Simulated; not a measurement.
# Ni2SmSb2, r2SCAN: a self-consistent calculation at fixed positions

Program: an electronic-structure code (development build), plane waves with its own PAW datasets. The cell is a known structure type with other elements put in, at an estimated volume. It was generated, and needn't be a real material.

## Input

Lengths are in Å, energies in eV and positions fractional. Keys for the starting density, mixing and convergence are left out.

```yaml
crystal:
  lattice:
    - [0.0, 4.182878, 0.0]
    - [4.182878, 0.0, 0.0]
    - [2.091439, 2.091439, -5.018066]
  atoms:
    - { symbol: Ni, position: [0.75, 0.25, 0.5] }
    - { symbol: Ni, position: [0.25, 0.75, 0.5] }
    - { symbol: Sm, position: [0.0, 0.0, 0.0] }
    - { symbol: Sb, position: [0.375, 0.375, 0.25] }
    - { symbol: Sb, position: [0.625, 0.625, 0.75] }
kpoints:
  mp_grid: { grid: [5, 5, 4], shift: [0.5, 0.5, 0.5] }
magnetization:
  spin_polarized: false
scf:
  occupations: { method: fermi_dirac }
  lower_state_search: standard
hamiltonian:
  pseudopotentials: { kind: paw }
  xc: r2scan
basis:
  ecutwfc: 500
```

## Result

- Free energy: -32944.2279 eV per cell, -6588.8456 eV per atom (its zero depends on the PAW datasets)
- Energy extrapolated to zero smearing: -32944.1330 eV per cell
- Valence electrons: 82
- k-points at the start of the run: 30
- Spin: not polarised

Electrons near each atom are the smooth valence density's integral over a sphere (radii in Å: Ni 1.38, Sm 1.40, Sb 1.40). The spheres may overlap, only waves up to 11 Å⁻¹ are summed, and the values aren't ionic charges.

| Atom | Electrons |
|---|---|
| Ni 1 | 18.07 |
| Ni 2 | 18.07 |
| Sm 3 | 13.78 |
| Sb 4 | 13.70 |
| Sb 5 | 13.70 |

Long-wave Fourier components of the smooth valence density, as its integral over the cell times exp(-iG·r), in electrons:

| h k l | d, Å | Re | Im |
|---|---|---|---|
| 0 0 1 | 5.018 | -20.0 | 0.00 |
| 0 1 0 | 3.861 | -4.35 | 0.00 |
| 0 1 1 | 3.861 | -4.35 | 0.00 |
| 1 0 0 | 3.861 | -4.35 | 0.00 |
| 1 0 1 | 3.861 | -4.35 | 0.00 |
| 1 1 1 | 2.958 | -1.16 | 0.00 |
| 1 -1 0 | 2.958 | -1.15 | 0.00 |
| 0 1 2 | 2.613 | 18.6 | 0.00 |
| 0 1 -1 | 2.613 | 18.6 | 0.00 |
| 1 0 2 | 2.613 | 18.6 | 0.00 |
| 1 0 -1 | 2.613 | 18.6 | 0.00 |
| 1 1 0 | 2.548 | 32.3 | 0.00 |
| 1 1 2 | 2.548 | 32.3 | 0.00 |
| 1 -1 1 | 2.548 | 32.3 | 0.00 |

This state isn't known to be the ground state.
